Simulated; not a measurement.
# GeBr2, r2SCAN: a self-consistent calculation at fixed positions

Program: an electronic-structure code (development build), plane waves with its own PAW datasets. The cell is a known structure type with other elements put in, at an estimated volume. It was generated, and needn't be a real material.

## Input

Lengths are in Å, energies in eV and positions fractional. Keys for the starting density, mixing and convergence are left out.

```yaml
crystal:
  lattice:
    - [1.917087, 3.320488, 0.0]
    - [-1.917087, 3.320488, 0.0]
    - [0.0, 0.0, 6.210806]
  atoms:
    - { symbol: Ge, position: [0.0, 0.0, 0.0] }
    - { symbol: Br, position: [0.3333, 0.3334, 0.25] }
    - { symbol: Br, position: [0.3334, 0.3333, 0.75] }
kpoints:
  mp_grid: { grid: [5, 5, 3], shift: [0.0, 0.0, 0.5] }
magnetization:
  spin_polarized: false
scf:
  occupations: { method: fermi_dirac }
  lower_state_search: "off"
hamiltonian:
  pseudopotentials: { kind: paw }
  xc: r2scan
basis:
  ecutwfc: 500
```

## Result

- Free energy: -9889.2154 eV per cell, -3296.4051 eV per atom (its zero depends on the PAW datasets)
- Energy extrapolated to zero smearing: -9889.2154 eV per cell
- Valence electrons: 28
- k-points at the start of the run: 24
- Spin: not polarised

Electrons near each atom are the smooth valence density's integral over a sphere (radii in Å: Ge 1.40, Br 1.40). The spheres may overlap, only waves up to 11 Å⁻¹ are summed, and the values aren't ionic charges.

| Atom | Electrons |
|---|---|
| Ge 1 | 12.61 |
| Br 2 | 6.16 |
| Br 3 | 6.16 |

Long-wave Fourier components of the smooth valence density, as its integral over the cell times exp(-iG·r), in electrons:

| h k l | d, Å | Re | Im |
|---|---|---|---|
| 0 0 1 | 6.211 | 12.4 | 0.00 |
| 0 1 0 | 3.321 | 6.70 | -5.92 |
| 1 0 0 | 3.321 | 6.70 | -5.92 |
| 1 1 0 | 3.321 | 6.70 | 5.93 |
| 0 0 2 | 3.105 | 3.66 | 0.00 |
| 0 1 1 | 2.928 | 9.46 | -0.08 |
| 0 1 -1 | 2.928 | 9.46 | -0.08 |
| 1 0 1 | 2.928 | 9.46 | -0.08 |
| 1 0 -1 | 2.928 | 9.46 | -0.08 |
| 1 1 1 | 2.928 | 9.46 | 0.08 |
| 1 1 -1 | 2.928 | 9.46 | 0.08 |
| 0 1 2 | 2.268 | 9.45 | 2.34 |
| 0 1 -2 | 2.268 | 9.45 | 2.34 |
| 1 0 2 | 2.268 | 9.45 | 2.34 |

This state isn't known to be the ground state.
